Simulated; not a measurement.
# Rb4N, PBE0: a self-consistent calculation at fixed positions

Program: an electronic-structure code (development build), plane waves with its own PAW datasets. The cell is a known structure type with other elements put in, then strained and with its atoms displaced. It was generated, and needn't be a real material.

## Input

Lengths are in Å, energies in eV and positions fractional. Keys for the starting density, mixing and convergence are left out.

```yaml
crystal:
  lattice:
    - [5.677712, -0.008967, 0.073328]
    - [-0.008967, 5.604845, 0.039907]
    - [0.073328, 0.039907, 5.589114]
  atoms:
    - { symbol: Rb, position: [0.286003, 0.237126, 0.262056] }
    - { symbol: Rb, position: [0.279372, 0.747948, 0.749032] }
    - { symbol: Rb, position: [0.758091, 0.733371, 0.279895] }
    - { symbol: Rb, position: [0.739422, 0.320335, 0.756992] }
    - { symbol: "N", position: [0.01453, 0.998057, 0.985989] }
kpoints:
  mp_grid: { grid: [2, 2, 2], shift: [0, 0, 0] }
magnetization:
  spin_polarized: false
scf:
  occupations: { method: gaussian, width: 0.2119 }
hamiltonian:
  pseudopotentials: { kind: paw }
  xc: pbe0
basis:
  ecutwfc: 420
```

## Result

The hybrid ran on the mesh above. Its free energy and density were then corrected to a 3×3×3 mesh, by adding the change that a PBE run showed between the two meshes.

- Free energy: -13458.1423 eV per cell, -2691.6285 eV per atom (its zero depends on the PAW datasets)
- Valence electrons: 41
- k-points at the start of the run: 8
- Spin: not polarised

Electrons near each atom are the smooth valence density's integral over a sphere (radii in Å: Rb 1.40, N 1.02). The spheres may overlap, only waves up to 11 Å⁻¹ are summed, and the values aren't ionic charges.

| Atom | Electrons |
|---|---|
| Rb 1 | 7.52 |
| Rb 2 | 7.56 |
| Rb 3 | 7.52 |
| Rb 4 | 7.50 |
| N 5 | 4.52 |

Long-wave Fourier components of the smooth valence density, as its integral over the cell times exp(-iG·r), in electrons:

| h k l | d, Å | Re | Im |
|---|---|---|---|
| 1 0 0 | 5.676 | 2.06 | -0.20 |
| 0 1 0 | 5.604 | 1.82 | 0.72 |
| 0 0 1 | 5.587 | 3.41 | 0.57 |
| 1 0 1 | 4.035 | 4.48 | -0.79 |
| 1 -1 0 | 3.995 | 4.93 | -4.53 |
| 0 1 1 | 3.986 | 3.72 | -2.76 |
| 1 1 0 | 3.981 | 4.02 | -2.82 |
| 1 0 -1 | 3.931 | 4.38 | -0.68 |
| 0 1 -1 | 3.929 | 5.02 | 1.08 |
| 1 1 1 | 3.287 | 8.04 | 17.9 |
| 1 -1 1 | 3.262 | 1.58 | -17.1 |
| 1 -1 -1 | 3.237 | 3.07 | 16.4 |
| 1 1 -1 | 3.200 | 2.10 | -18.0 |
| 2 0 0 | 2.838 | -11.6 | 2.40 |

This state isn't known to be the ground state.
